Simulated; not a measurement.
# Ga14Rb2, a composed functional: a self-consistent calculation at fixed positions

Program: an electronic-structure code (development build), plane waves with its own PAW datasets. The cell is strained, with displaced atoms. It was generated, and needn't be a real material.

## Input

Lengths are in Å, energies in eV and positions fractional. Keys for the starting density, mixing and convergence are left out.

```yaml
crystal:
  lattice:
    - [5.693215, 3.284254, -0.011342]
    - [5.68629, -3.272264, 0.001064]
    - [-1.884017, -3.262359, -9.471882]
  atoms:
    - { symbol: Ga, position: [0.728274, 0.19662, 0.551789] }
    - { symbol: Ga, position: [0.2659, 0.817991, 0.444381] }
    - { symbol: Ga, position: [0.591064, 0.452377, 0.133052] }
    - { symbol: Ga, position: [0.385727, 0.563631, 0.85501] }
    - { symbol: Ga, position: [0.477577, 0.231289, 0.267484] }
    - { symbol: Ga, position: [0.502036, 0.7854, 0.734127] }
    - { symbol: Ga, position: [0.496716, 0.222147, 0.734567] }
    - { symbol: Ga, position: [0.06402, 0.220108, 0.274416] }
    - { symbol: Ga, position: [0.472992, 0.806409, 0.270267] }
    - { symbol: Ga, position: [0.930855, 0.79113, 0.731906] }
    - { symbol: Rb, position: [0.118944, 0.193845, 0.910803] }
    - { symbol: Rb, position: [0.888278, 0.813872, 0.084302] }
    - { symbol: Ga, position: [0.850666, 0.828318, 0.42853] }
    - { symbol: Ga, position: [0.736143, 0.565371, 0.544023] }
    - { symbol: Ga, position: [0.144778, 0.1709, 0.563271] }
    - { symbol: Ga, position: [0.283274, 0.411466, 0.44547] }
kpoints:
  mp_grid: { grid: [4, 3, 2], shift: [0.0, 0.0, 0.0] }
magnetization:
  spin_polarized: false
scf:
  occupations: { method: fermi_dirac, width: 0.1135 }
  lower_state_search: "off"
hamiltonian:
  pseudopotentials: { kind: paw }
  xc: { exchange: { rpbe: 0.74, b88: 0.26 }, correlation: lyp }
basis:
  ecutwfc: 420
```

## Result

- Free energy: -59608.0574 eV per cell, -3725.5036 eV per atom (its zero depends on the PAW datasets)
- Energy extrapolated to zero smearing: -59608.0086 eV per cell
- Valence electrons: 200
- k-points at the start of the run: 14
- Spin: not polarised

Electrons near each atom are the smooth valence density's integral over a sphere (radii in Å: Ga 1.40, Rb 1.40). The spheres may overlap, only waves up to 11 Å⁻¹ are summed, and the values aren't ionic charges.

| Atom | Electrons |
|---|---|
| Ga 1 | 12.33 |
| Ga 2 | 12.31 |
| Ga 3 | 12.12 |
| Ga 4 | 12.22 |
| Ga 5 | 12.13 |
| Ga 6 | 12.06 |
| Ga 7 | 12.07 |
| Ga 8 | 12.09 |
| Ga 9 | 12.13 |
| Ga 10 | 12.02 |
| Rb 11 | 7.51 |
| Rb 12 | 7.51 |
| Ga 13 | 12.20 |
| Ga 14 | 12.23 |
| Ga 15 | 12.30 |
| Ga 16 | 12.30 |

Long-wave Fourier components of the smooth valence density, as the integral over the cell of the density times exp(-iG·r), in electrons:

| h k l | d, Å | Re | Im |
|---|---|---|---|
| 0 0 1 | 9.480 | -48.6 | -0.72 |
| 1 1 0 | 5.582 | 6.04 | -0.10 |
| 1 0 -1 | 5.571 | -3.52 | -0.64 |
| 0 1 0 | 5.568 | -2.52 | -1.78 |
| 1 0 0 | 5.288 | -25.0 | -4.47 |
| 1 1 -1 | 5.278 | 18.3 | 1.08 |
| 0 1 1 | 5.268 | -20.1 | 2.16 |
| 0 0 2 | 4.740 | -12.9 | 3.93 |
| 1 1 1 | 4.448 | -0.94 | 3.17 |
| 0 1 -1 | 4.440 | 0.26 | 3.09 |
| 1 0 -2 | 4.431 | -1.61 | 4.28 |
| 1 0 1 | 4.030 | -12.3 | -0.29 |
| 1 1 -2 | 4.017 | 20.9 | -0.14 |
| 0 1 2 | 4.014 | -23.1 | -0.53 |

This state isn't known to be the ground state.
